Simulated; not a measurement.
# Ti2Ge2Tb2, PBE: a self-consistent calculation at fixed positions

Program: an electronic-structure code (development build), plane waves with its own PAW datasets. The cell is strained, with displaced atoms. It was generated, and needn't be a real material.

## Input

Lengths are in Å, energies in eV and positions fractional. Keys for the starting density, mixing and convergence are left out.

```yaml
crystal:
  lattice:
    - [3.944853, 0.002154, 0.069679]
    - [0.002154, 4.067041, 0.058075]
    - [0.131716, 0.10978, 7.69279]
  atoms:
    - { symbol: Ti, position: [0.75042, 0.257086, 0.992467] }
    - { symbol: Ti, position: [0.236599, 0.75646, 0.001344] }
    - { symbol: Ge, position: [0.261909, 0.269589, 0.244096] }
    - { symbol: Ge, position: [0.742121, 0.734933, 0.751007] }
    - { symbol: Tb, position: [0.25284, 0.24125, 0.655677] }
    - { symbol: Tb, position: [0.743532, 0.747691, 0.338529] }
kpoints:
  mp_grid: { grid: [5, 5, 3], shift: [0.0, 0.0, 0.5] }
magnetization:
  spin_polarized: false
scf:
  occupations: { method: fermi_dirac }
  lower_state_search: "off"
hamiltonian:
  pseudopotentials: { kind: paw }
  xc: pbe
basis:
  ecutwfc: 420
```

## Result

- Free energy: -33470.3342 eV per cell, -5578.3890 eV per atom (its zero depends on the PAW datasets)
- Energy extrapolated to zero smearing: -33469.4915 eV per cell
- Valence electrons: 90
- k-points at the start of the run: 38
- Spin: not polarised

Electrons near each atom are the smooth valence density's integral over a sphere (radii in Å: Ti 1.40, Ge 1.40, Tb 1.40). The spheres may overlap, only waves up to 11 Å⁻¹ are summed, and the values aren't ionic charges.

| Atom | Electrons |
|---|---|
| Ti 1 | 10.91 |
| Ti 2 | 10.90 |
| Ge 3 | 13.19 |
| Ge 4 | 13.19 |
| Tb 5 | 16.91 |
| Tb 6 | 16.92 |

Long-wave Fourier components of the smooth valence density, as its integral over the cell times exp(-iG·r), in electrons:

| h k l | d, Å | Re | Im |
|---|---|---|---|
| 0 0 1 | 7.687 | 3.74 | 0.09 |
| 0 1 0 | 4.066 | -1.94 | 0.06 |
| 1 0 0 | 3.943 | -1.43 | 0.04 |
| 0 0 2 | 3.844 | -16.1 | -0.42 |
| 0 1 1 | 3.637 | 0.97 | 1.14 |
| 1 0 1 | 3.559 | 1.39 | 0.63 |
| 0 1 -1 | 3.552 | -1.70 | -0.97 |
| 1 0 -1 | 3.460 | 0.84 | -0.42 |
| 0 1 2 | 2.834 | -18.3 | -1.45 |
| 1 1 0 | 2.831 | -26.9 | -0.55 |
| 1 -1 0 | 2.830 | 27.2 | -1.64 |
| 1 0 2 | 2.801 | -19.5 | -0.94 |
| 0 1 -2 | 2.754 | 21.5 | -0.08 |
| 1 0 -2 | 2.706 | 22.9 | -0.58 |

This state isn't known to be the ground state.
